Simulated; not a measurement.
# F8K2Au2, r2SCAN: a self-consistent calculation at fixed positions

Program: an electronic-structure code (development build), plane waves with its own PAW datasets. The cell is a slab in vacuum. It was generated, and needn't be a real material.

## Input

Lengths are in Å, energies in eV and positions fractional. Keys for the starting density, mixing and convergence are left out.

```yaml
crystal:
  lattice:
    - [6.977155, 0.0, 0.0]
    - [2.524102, -5.373926, 0.0]
    - [0.0, 0.0, 21.23838435]
  atoms:
    - { symbol: F, position: [0.913806, 0.214501, 0.48436172] }
    - { symbol: F, position: [0.154143, 0.240358, 0.59978123] }
    - { symbol: F, position: [0.837788, 0.93227, 0.40021877] }
    - { symbol: F, position: [0.981686, 0.706883, 0.52364126] }
    - { symbol: F, position: [0.392522, 0.458489, 0.46650276] }
    - { symbol: F, position: [0.582232, 0.554659, 0.58249564] }
    - { symbol: F, position: [0.521044, 0.107743, 0.54387443] }
    - { symbol: F, position: [0.312797, 0.023427, 0.42475558] }
    - { symbol: K, position: [0.880573, 0.046041, 0.58999806] }
    - { symbol: K, position: [0.670446, 0.679423, 0.47185426] }
    - { symbol: Au, position: [0.066831, 0.949622, 0.41033869] }
    - { symbol: Au, position: [0.273117, 0.359279, 0.5324773] }
kpoints:
  mp_grid: { grid: [3, 4, 1], shift: [0.5, 0.0, 0.0] }
magnetization:
  spin_polarized: false
scf:
  occupations: { method: gaussian, width: 0.0122 }
  lower_state_search: "off"
hamiltonian:
  pseudopotentials: { kind: paw }
  xc: r2scan
efield:
  axis: 3
  dipole_correction: true
basis:
  ecutwfc: 500
```

## Result

- Free energy: -35883.3713 eV per cell, -2990.2809 eV per atom (its zero depends on the PAW datasets)
- Energy extrapolated to zero smearing: -35883.3713 eV per cell
- Valence electrons: 112
- k-points at the start of the run: 7
- Spin: not polarised

Electrons near each atom are the smooth valence density's integral over a sphere (radii in Å: F 0.96, K 1.40, Au 1.40). The spheres may overlap, only waves up to 11 Å⁻¹ are summed, and the values aren't ionic charges.

| Atom | Electrons |
|---|---|
| F 1 | 6.61 |
| F 2 | 6.71 |
| F 3 | 6.98 |
| F 4 | 6.68 |
| F 5 | 6.75 |
| F 6 | 6.56 |
| F 7 | 6.83 |
| F 8 | 6.72 |
| K 9 | 7.88 |
| K 10 | 7.86 |
| Au 11 | 18.51 |
| Au 12 | 18.50 |

Long-wave Fourier components of the smooth valence density, as its integral over the cell times exp(-iG·r), in electrons:

| h k l | d, Å | Re | Im |
|---|---|---|---|
| 0 0 1 | 21.238 | -101 | -1.89 |
| 0 0 2 | 10.619 | 73.3 | 2.52 |
| 0 0 3 | 7.080 | -37.4 | -1.22 |
| 1 0 0 | 6.315 | 13.8 | -13.2 |
| 1 0 1 | 6.053 | -11.3 | 5.54 |
| 1 0 -1 | 6.053 | -10.0 | 19.1 |
| 1 0 2 | 5.428 | 3.44 | 1.22 |
| 1 0 -2 | 5.428 | 1.69 | -21.1 |
| 0 1 0 | 5.374 | 13.8 | -11.4 |
| 1 1 0 | 5.372 | 5.21 | 10.4 |
| 0 0 4 | 5.310 | 4.68 | -1.76 |
| 0 1 1 | 5.210 | 0.75 | -2.07 |
| 0 1 -1 | 5.210 | -19.8 | 23.8 |
| 1 1 1 | 5.208 | -4.07 | -19.4 |

This state isn't known to be the ground state.
